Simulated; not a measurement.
# I2Ba2H2, r2SCAN: a self-consistent calculation at fixed positions

Program: an electronic-structure code (development build), plane waves with its own PAW datasets. The cell matches entry 1534963 of the Crystallography Open Database, at 0.985 times its volume per atom.

## Input

Lengths are in Å, energies in eV and positions fractional. Keys for the starting density, mixing and convergence are left out.

```yaml
crystal:
  lattice:
    - [4.692025, 0.0, 0.0]
    - [0.0, 4.692025, 0.0]
    - [0.0, 0.0, 7.71259]
  atoms:
    - { symbol: I, position: [0.25, 0.25, 0.6578] }
    - { symbol: I, position: [0.75, 0.75, 0.3422] }
    - { symbol: Ba, position: [0.25, 0.25, 0.1767] }
    - { symbol: Ba, position: [0.75, 0.75, 0.8233] }
    - { symbol: H, position: [0.75, 0.25, 0.0] }
    - { symbol: H, position: [0.25, 0.75, 0.0] }
kpoints:
  mp_grid: { grid: [4, 4, 3], shift: [0.5, 0.5, 0.0] }
magnetization:
  spin_polarized: false
scf:
  occupations: { method: fermi_dirac, width: 0.055 }
  lower_state_search: "off"
hamiltonian:
  pseudopotentials: { kind: paw }
  xc: r2scan
basis:
  ecutwfc: 500
```

## Result

- Free energy: -27025.5155 eV per cell, -4504.2526 eV per atom (its zero depends on the PAW datasets)
- Energy extrapolated to zero smearing: -27025.5155 eV per cell
- Valence electrons: 56
- k-points at the start of the run: 6
- Spin: not polarised

Electrons near each atom are the smooth valence density's integral over a sphere (radii in Å: I 1.40, Ba 1.40, H 0.66). The spheres may overlap, only waves up to 11 Å⁻¹ are summed, and the values aren't ionic charges.

| Atom | Electrons |
|---|---|
| I 1 | 15.16 |
| I 2 | 15.16 |
| Ba 3 | 7.32 |
| Ba 4 | 7.32 |
| H 5 | 0.64 |
| H 6 | 0.64 |

Long-wave Fourier components of the smooth valence density, as its integral over the cell times exp(-iG·r), in electrons:

| h k l | d, Å | Re | Im |
|---|---|---|---|
| 0 0 1 | 7.713 | -7.73 | 0.00 |
| 0 1 1 | 4.008 | 11.7 | 0.00 |
| 0 1 -1 | 4.008 | -11.7 | 0.00 |
| 1 0 1 | 4.008 | 11.7 | 0.00 |
| 1 0 -1 | 4.008 | -11.7 | 0.00 |
| 0 0 2 | 3.856 | -13.8 | 0.00 |
| 1 1 0 | 3.318 | -28.3 | 0.00 |
| 1 -1 0 | 3.318 | 28.3 | 0.00 |
| 1 1 1 | 3.048 | 9.82 | 0.00 |
| 1 1 -1 | 3.048 | 9.82 | 0.00 |
| 1 -1 1 | 3.048 | -9.82 | 0.00 |
| 1 -1 -1 | 3.048 | -9.82 | 0.00 |
| 0 1 2 | 2.979 | -23.8 | 0.00 |
| 0 1 -2 | 2.979 | 23.8 | 0.00 |

This state isn't known to be the ground state.
